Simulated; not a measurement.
# K3GaF5, r2SCAN: a self-consistent calculation at fixed positions

Program: an electronic-structure code (development build), plane waves with its own PAW datasets. The cell is a crystal's, with a point defect. It was generated, and needn't be a real material.

## Input

Lengths are in Å, energies in eV and positions fractional. Keys for the starting density, mixing and convergence are left out.

```yaml
crystal:
  lattice:
    - [-0.073451, 4.394879, 4.428803]
    - [4.228063, 0.011819, 4.343533]
    - [4.227866, 4.309412, 0.012016]
  atoms:
    - { symbol: K, position: [0.255369, 0.263307, 0.264176] }
    - { symbol: K, position: [0.741556, 0.755889, 0.732679] }
    - { symbol: K, position: [0.005791, 0.998212, 0.001342] }
    - { symbol: Ga, position: [0.507544, 0.505076, 0.482921] }
    - { symbol: F, position: [0.7173, 0.282376, 0.296449] }
    - { symbol: F, position: [0.284796, 0.732759, 0.680363] }
    - { symbol: F, position: [0.714393, 0.29249, 0.702509] }
    - { symbol: F, position: [0.288461, 0.274313, 0.737147] }
    - { symbol: F, position: [0.719796, 0.715807, 0.27352] }
kpoints:
  mp_grid: { grid: [4, 4, 4], shift: [0.0, 0.0, 0.0] }
magnetization:
  spin_polarized: false
scf:
  occupations: { method: tetrahedron }
  lower_state_search: "off"
hamiltonian:
  pseudopotentials: { kind: paw }
  xc: r2scan
basis:
  ecutwfc: 500
```

## Result

- Free energy: -12475.5280 eV per cell, -1386.1698 eV per atom (its zero depends on the PAW datasets)
- Valence electrons: 75
- k-points at the start of the run: 36
- Spin: not polarised

Electrons near each atom are the smooth valence density's integral over a sphere (radii in Å: K 1.40, Ga 1.40, F 0.96). The spheres may overlap, only waves up to 11 Å⁻¹ are summed, and the values aren't ionic charges.

| Atom | Electrons |
|---|---|
| K 1 | 7.80 |
| K 2 | 7.81 |
| K 3 | 7.92 |
| Ga 4 | 13.63 |
| F 5 | 6.81 |
| F 6 | 6.77 |
| F 7 | 6.77 |
| F 8 | 6.74 |
| F 9 | 6.77 |

Long-wave Fourier components of the smooth valence density, as its integral over the cell times exp(-iG·r), in electrons:

| h k l | d, Å | Re | Im |
|---|---|---|---|
| 1 0 0 | 5.093 | -11.6 | 6.64 |
| 1 1 1 | 4.978 | -11.0 | 5.63 |
| 0 1 0 | 4.963 | -10.4 | -5.78 |
| 0 0 1 | 4.962 | -13.3 | 4.67 |
| 1 1 0 | 4.379 | 11.4 | -1.35 |
| 1 0 1 | 4.345 | 23.7 | -2.90 |
| 0 1 1 | 4.264 | 12.2 | 1.35 |
| 2 1 1 | 3.119 | 20.7 | -2.69 |
| 1 0 -1 | 3.081 | 10.1 | -1.31 |
| 1 -1 0 | 3.069 | 20.2 | -3.29 |
| 0 1 -1 | 3.051 | 19.6 | -0.96 |
| 1 2 1 | 3.030 | 9.75 | -0.94 |
| 1 1 2 | 3.018 | 21.2 | -3.64 |
| 2 1 0 | 2.665 | -0.58 | 5.82 |

This state isn't known to be the ground state.
